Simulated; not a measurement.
# P, a composed functional: a self-consistent calculation at fixed positions

Program: an electronic-structure code (development build), plane waves with its own PAW datasets. The system is an isolated atom, molecule or cluster in a periodic box.

## Input

Lengths are in Å, energies in eV and positions fractional. Keys for the starting density, mixing and convergence are left out.

```yaml
crystal:
  lattice:
    - [10.431794, 0.0, 0.0]
    - [0.0, 9.427789, 0.0]
    - [0.0, 0.0, 9.93026]
  atoms:
    - { symbol: P, position: [0.31925, 0.131112, 0.269624] }
kpoints:
  mp_grid: { grid: [1, 1, 1], shift: [0.0, 0.0, 0.0] }
magnetization:
  spin_polarized: false
scf:
  occupations: { method: gaussian, width: 0.0433 }
  lower_state_search: "off"
hamiltonian:
  pseudopotentials: { kind: paw }
  xc: { exchange: { b88: 0.15, rpw86: 0.85 }, correlation: pbe }
basis:
  ecutwfc: 420
```

## Result

- Free energy: -762.2647 eV per cell, -762.2647 eV per atom (its zero depends on the PAW datasets)
- Energy extrapolated to zero smearing: -762.2280 eV per cell
- Valence electrons: 5
- k-points at the start of the run: 1
- Spin: not polarised

Electrons near each atom are the smooth valence density's integral over a sphere (radii in Å: P 1.39). The spheres may overlap, only waves up to 11 Å⁻¹ are summed, and the values aren't ionic charges.

| Atom | Electrons |
|---|---|
| P 1 | 3.68 |

Long-wave Fourier components of the smooth valence density, as its integral over the cell times exp(-iG·r), in electrons:

| h k l | d, Å | Re | Im |
|---|---|---|---|
| 1 0 0 | 10.432 | -1.91 | -4.12 |
| 0 0 1 | 9.930 | -0.55 | -4.46 |
| 0 1 0 | 9.428 | 3.02 | -3.26 |
| 1 0 1 | 7.192 | -3.47 | 2.17 |
| 1 0 -1 | 7.192 | 3.89 | -1.25 |
| 1 1 0 | 6.995 | -3.85 | -1.24 |
| 1 -1 0 | 6.995 | 1.53 | -3.74 |
| 0 1 1 | 6.837 | -3.25 | -2.34 |
| 0 1 -1 | 6.837 | 2.58 | 3.06 |
| 1 1 1 | 5.718 | -0.68 | 3.58 |
| 1 1 -1 | 5.718 | 1.54 | -3.31 |
| 1 -1 1 | 5.718 | -3.52 | -0.96 |
| 1 -1 -1 | 5.718 | 3.18 | 1.79 |
| 2 0 0 | 5.216 | -2.21 | 2.62 |

This state isn't known to be the ground state.
